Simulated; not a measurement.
# Gd3NIn, PBE: a self-consistent calculation at fixed positions

Program: an electronic-structure code (development build), plane waves with its own PAW datasets. The cell matches entry 1533897 of the Crystallography Open Database, at 1.046 times its volume per atom.

## Input

Lengths are in Å, energies in eV and positions fractional. Keys for the starting density, mixing and convergence are left out.

```yaml
crystal:
  lattice:
    - [4.935433, 0.0, 0.0]
    - [0.0, 4.935433, 0.0]
    - [0.0, 0.0, 4.935433]
  atoms:
    - { symbol: Gd, position: [0.5, 0.5, 0.0] }
    - { symbol: Gd, position: [0.0, 0.5, 0.5] }
    - { symbol: Gd, position: [0.5, 0.0, 0.5] }
    - { symbol: "N", position: [0.5, 0.5, 0.5] }
    - { symbol: In, position: [0.0, 0.0, 0.0] }
kpoints:
  mp_grid: { grid: [4, 4, 4], shift: [0.5, 0.5, 0.5] }
magnetization:
  spin_polarized: false
scf:
  occupations: { method: fermi_dirac }
  lower_state_search: "off"
hamiltonian:
  pseudopotentials: { kind: paw }
  xc: pbe
basis:
  ecutwfc: 420
```

## Result

- Free energy: -33962.0570 eV per cell, -6792.4114 eV per atom (its zero depends on the PAW datasets)
- Energy extrapolated to zero smearing: -33960.8568 eV per cell
- Valence electrons: 72
- k-points at the start of the run: 4
- Spin: not polarised

Electrons near each atom are the smooth valence density's integral over a sphere (radii in Å: Gd 1.40, N 1.02, In 1.40). The spheres may overlap, only waves up to 11 Å⁻¹ are summed, and the values aren't ionic charges.

| Atom | Electrons |
|---|---|
| Gd 1 | 15.88 |
| Gd 2 | 15.88 |
| Gd 3 | 15.88 |
| N 4 | 4.79 |
| In 5 | 11.50 |

Long-wave Fourier components of the smooth valence density, as its integral over the cell times exp(-iG·r), in electrons:

| h k l | d, Å | Re | Im |
|---|---|---|---|
| 0 0 1 | 4.935 | -8.27 | 0.00 |
| 0 1 0 | 4.935 | -8.27 | 0.00 |
| 1 0 0 | 4.935 | -8.27 | 0.00 |
| 0 1 1 | 3.490 | 0.65 | 0.00 |
| 0 1 -1 | 3.490 | 0.65 | 0.00 |
| 1 0 1 | 3.490 | 0.65 | 0.00 |
| 1 0 -1 | 3.490 | 0.65 | 0.00 |
| 1 1 0 | 3.490 | 0.65 | 0.00 |
| 1 -1 0 | 3.490 | 0.65 | 0.00 |
| 1 1 1 | 2.849 | 34.0 | 0.00 |
| 1 1 -1 | 2.849 | 34.0 | 0.00 |
| 1 -1 1 | 2.849 | 34.0 | 0.00 |
| 1 -1 -1 | 2.849 | 34.0 | 0.00 |
| 0 0 2 | 2.468 | 35.2 | 0.00 |

This state isn't known to be the ground state.
